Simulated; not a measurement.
# ReBa2C6Y, PBE: a self-consistent calculation at fixed positions

Program: an electronic-structure code (development build), plane waves with its own PAW datasets. The cell is a known structure type with other elements put in, then strained and with its atoms displaced. It was generated, and needn't be a real material.

## Input

Lengths are in Å, energies in eV and positions fractional. Keys for the starting density, mixing and convergence are left out.

```yaml
crystal:
  lattice:
    - [0.04837, 5.830301, -0.048172]
    - [6.151165, 0.04837, 0.074615]
    - [3.046774, 2.973548, -4.079239]
  atoms:
    - { symbol: Re, position: [0.999829, 0.995841, 0.006437] }
    - { symbol: Ba, position: [0.740821, 0.238568, 0.515169] }
    - { symbol: Ba, position: [0.2503, 0.744161, 0.495132] }
    - { symbol: C, position: [0.241401, 0.200306, 0.022077] }
    - { symbol: C, position: [0.205863, 0.733571, 0.007485] }
    - { symbol: C, position: [0.748501, 0.787303, 0.001006] }
    - { symbol: C, position: [0.788315, 0.25585, 0.006193] }
    - { symbol: C, position: [0.237497, 0.239601, 0.535404] }
    - { symbol: C, position: [0.767044, 0.770944, 0.458093] }
    - { symbol: "Y", position: [0.495829, 0.492257, 0.998282] }
kpoints:
  mp_grid: { grid: [4, 4, 5], shift: [0.0, 0.5, 0.5] }
magnetization:
  spin_polarized: false
scf:
  occupations: { method: fermi_dirac }
  lower_state_search: "off"
hamiltonian:
  pseudopotentials: { kind: paw }
  xc: pbe
basis:
  ecutwfc: 420
```

## Result

- Free energy: -28107.7459 eV per cell, -2810.7746 eV per atom (its zero depends on the PAW datasets)
- Energy extrapolated to zero smearing: -28107.6295 eV per cell
- Valence electrons: 70
- k-points at the start of the run: 40
- Spin: not polarised

Electrons near each atom are the smooth valence density's integral over a sphere (radii in Å: Re 1.40, Ba 1.40, C 1.06, Y 1.40). The spheres may overlap, only waves up to 11 Å⁻¹ are summed, and the values aren't ionic charges.

| Atom | Electrons |
|---|---|
| Re 1 | 14.97 |
| Ba 2 | 7.50 |
| Ba 3 | 7.50 |
| C 4 | 3.67 |
| C 5 | 3.63 |
| C 6 | 3.60 |
| C 7 | 3.63 |
| C 8 | 3.69 |
| C 9 | 3.81 |
| Y 10 | 9.63 |

Long-wave Fourier components of the smooth valence density, as its integral over the cell times exp(-iG·r), in electrons:

| h k l | d, Å | Re | Im |
|---|---|---|---|
| 0 1 0 | 4.976 | 5.74 | -0.06 |
| 0 1 1 | 4.857 | 5.95 | -0.68 |
| 1 0 1 | 4.786 | 5.40 | -0.77 |
| 1 0 0 | 4.710 | 5.51 | -0.20 |
| 1 1 1 | 4.266 | 12.9 | -0.19 |
| 1 -1 0 | 4.196 | 13.0 | 0.03 |
| 0 0 1 | 4.091 | 13.1 | -0.83 |
| 0 2 1 | 3.075 | 16.9 | 0.88 |
| 1 -1 1 | 2.973 | 15.5 | -1.27 |
| 1 1 0 | 2.960 | 15.4 | 1.30 |
| 1 1 2 | 2.945 | 15.2 | 0.39 |
| 2 0 1 | 2.915 | 15.5 | 0.21 |
| 1 -1 -1 | 2.887 | 14.9 | 0.17 |
| 1 2 1 | 2.608 | -0.76 | -0.58 |

This state isn't known to be the ground state.
